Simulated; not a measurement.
# S4Al2Ag2, r2SCAN: a self-consistent calculation at fixed positions

Program: an electronic-structure code (development build), plane waves with its own PAW datasets. The cell is a known structure type with other elements put in, then strained and with its atoms displaced. It was generated, and needn't be a real material.

## Input

Lengths are in Å, energies in eV and positions fractional. Keys for the starting density, mixing and convergence are left out.

```yaml
crystal:
  lattice:
    - [0.015136, 5.361094, -0.013697]
    - [5.345522, 0.015136, -0.009841]
    - [2.689981, 2.701549, -5.281002]
  atoms:
    - { symbol: S, position: [0.375328, 0.374099, 0.771987] }
    - { symbol: S, position: [0.646614, 0.131709, 0.23445] }
    - { symbol: S, position: [0.870228, 0.906961, 0.710833] }
    - { symbol: S, position: [0.116927, 0.629367, 0.272432] }
    - { symbol: Al, position: [0.502449, 0.474024, 0.011619] }
    - { symbol: Al, position: [0.177969, 0.77356, 0.520189] }
    - { symbol: Ag, position: [0.057674, 0.992519, 0.99807] }
    - { symbol: Ag, position: [0.769088, 0.245861, 0.527711] }
kpoints:
  mp_grid: { grid: [4, 4, 4], shift: [0.0, 0.0, 0.0] }
magnetization:
  spin_polarized: false
scf:
  occupations: { method: fermi_dirac, width: 0.011 }
  lower_state_search: "off"
hamiltonian:
  pseudopotentials: { kind: paw }
  xc: r2scan
basis:
  ecutwfc: 500
```

## Result

- Free energy: -19913.8652 eV per cell, -2489.2331 eV per atom (its zero depends on the PAW datasets)
- Energy extrapolated to zero smearing: -19913.8652 eV per cell
- Valence electrons: 68
- k-points at the start of the run: 36
- Spin: not polarised

Electrons near each atom are the smooth valence density's integral over a sphere (radii in Å: S 1.32, Al 1.40, Ag 1.40). The spheres may overlap, only waves up to 11 Å⁻¹ are summed, and the values aren't ionic charges.

| Atom | Electrons |
|---|---|
| S 1 | 5.76 |
| S 2 | 5.52 |
| S 3 | 6.31 |
| S 4 | 5.86 |
| Al 5 | 2.35 |
| Al 6 | 2.63 |
| Ag 7 | 18.61 |
| Ag 8 | 18.89 |

Long-wave Fourier components of the smooth valence density, as the integral over the cell of the density times exp(-iG·r), in electrons:

| h k l | d, Å | Re | Im |
|---|---|---|---|
| 0 0 1 | 5.269 | -0.42 | 3.02 |
| 1 0 1 | 4.788 | 7.09 | -20.4 |
| 0 1 1 | 4.774 | 16.5 | 13.8 |
| 1 0 0 | 4.768 | 16.5 | 9.53 |
| 0 1 0 | 4.760 | 15.7 | -14.7 |
| 1 1 1 | 3.796 | -0.12 | -1.09 |
| 1 -1 0 | 3.775 | -0.91 | -3.59 |
| 1 1 2 | 3.089 | 24.3 | -20.0 |
| 1 1 0 | 3.071 | 26.8 | 6.14 |
| 1 -1 1 | 3.070 | 24.1 | 1.88 |
| 1 -1 -1 | 3.067 | 25.6 | -15.7 |
| 1 0 2 | 2.945 | 19.4 | 5.87 |
| 0 1 2 | 2.941 | 8.45 | -12.5 |
| 1 0 -1 | 2.931 | 10.2 | -16.6 |

This state isn't known to be the ground state.
